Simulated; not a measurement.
# CrAg2S4Ba, PBE with spin-orbit coupling: a self-consistent calculation at fixed positions

Program: an electronic-structure code (development build), plane waves with its own PAW datasets. The cell is a known structure type with other elements put in, then strained and with its atoms displaced. It was generated, and needn't be a real material.

## Input

Lengths are in Å, energies in eV and positions fractional. Keys for the starting density, mixing and convergence are left out.

```yaml
crystal:
  lattice:
    - [-3.400218, 3.351142, 3.986439]
    - [3.363965, -3.420004, 4.014212]
    - [3.39117, 3.410956, -4.045088]
  atoms:
    - { symbol: Cr, position: [0.48775, 0.502131, 0.987752], spin: 3, spin_axis: [0.71507, 0.67263, -0.19036] }
    - { symbol: Ag, position: [0.723289, 0.245153, 0.465519] }
    - { symbol: Ag, position: [0.23113, 0.757817, 0.508029] }
    - { symbol: S, position: [0.514114, 0.544425, 0.362144] }
    - { symbol: S, position: [0.488962, 0.894438, 0.029333] }
    - { symbol: S, position: [0.181085, 0.185915, 0.645863] }
    - { symbol: S, position: [0.846712, 0.483501, 0.015471] }
    - { symbol: Ba, position: [0.001293, 0.010568, 0.03178] }
kpoints:
  mp_grid: { grid: [4, 4, 4], shift: [0.5, 0.5, 0.0] }
magnetization:
  noncollinear: true
  spin_orbit: true
scf:
  occupations: { method: fermi_dirac }
hamiltonian:
  pseudopotentials: { kind: paw_fr }
  xc: pbe
basis:
  ecutwfc: 420
```

## Result

- Free energy: -28131.5290 eV per cell, -3516.4411 eV per atom (its zero depends on the PAW datasets)
- Energy extrapolated to zero smearing: -28131.5126 eV per cell
- Valence electrons: 86
- k-points at the start of the run: 64
- Spin: spinor wavefunctions
- Total spin moment of the cell: about (0.8, 0.5, -1.7) μB

Electrons near each atom are the smooth valence density's integral over a sphere (radii in Å: Cr 1.40, Ag 1.40, S 1.32, Ba 1.40). The spheres may overlap, only waves up to 11 Å⁻¹ are summed, and the values aren't ionic charges. The spin moments are the program's own, under a smooth weight round each atom that overlaps its neighbours', so an atom can show some of a neighbour's spin and they needn't add up to the total.

| Atom | Electrons | Spin moment (x, y, z), μB |
|---|---|---|
| Cr 1 | 14.03 | 0.71, 0.42, -1.45 |
| Ag 2 | 18.12 | 0.00, 0.00, 0.00 |
| Ag 3 | 18.02 | 0.00, 0.00, 0.00 |
| S 4 | 5.40 | 0.01, 0.00, -0.01 |
| S 5 | 5.50 | 0.00, 0.00, 0.00 |
| S 6 | 5.62 | 0.03, 0.02, -0.06 |
| S 7 | 5.41 | 0.01, 0.01, -0.03 |
| Ba 8 | 7.35 | 0.01, 0.00, -0.01 |

Long-wave Fourier components of the smooth valence density, as its integral over the cell times exp(-iG·r), in electrons:

| h k l | d, Å | Re | Im |
|---|---|---|---|
| 0 1 -1 | 5.208 | -6.33 | 1.13 |
| 1 0 -1 | 5.184 | -13.1 | 1.16 |
| 0 1 0 | 5.138 | -7.67 | -0.87 |
| 1 0 0 | 5.120 | -10.8 | -1.37 |
| 1 -1 0 | 4.785 | -11.5 | -3.33 |
| 0 0 1 | 4.772 | -10.5 | -4.10 |
| 1 1 -1 | 4.000 | -19.4 | -0.18 |
| 1 -1 1 | 3.381 | 32.2 | 7.14 |
| 1 -1 -1 | 3.377 | 31.9 | 1.13 |
| 1 1 -2 | 3.094 | 37.1 | -9.34 |
| 0 2 -1 | 3.078 | 40.5 | 5.74 |
| 2 0 -1 | 3.060 | 37.3 | 14.9 |
| 1 1 0 | 3.038 | 35.4 | -3.33 |
| 0 1 -2 | 2.844 | -9.48 | 8.55 |

This state isn't known to be the ground state.
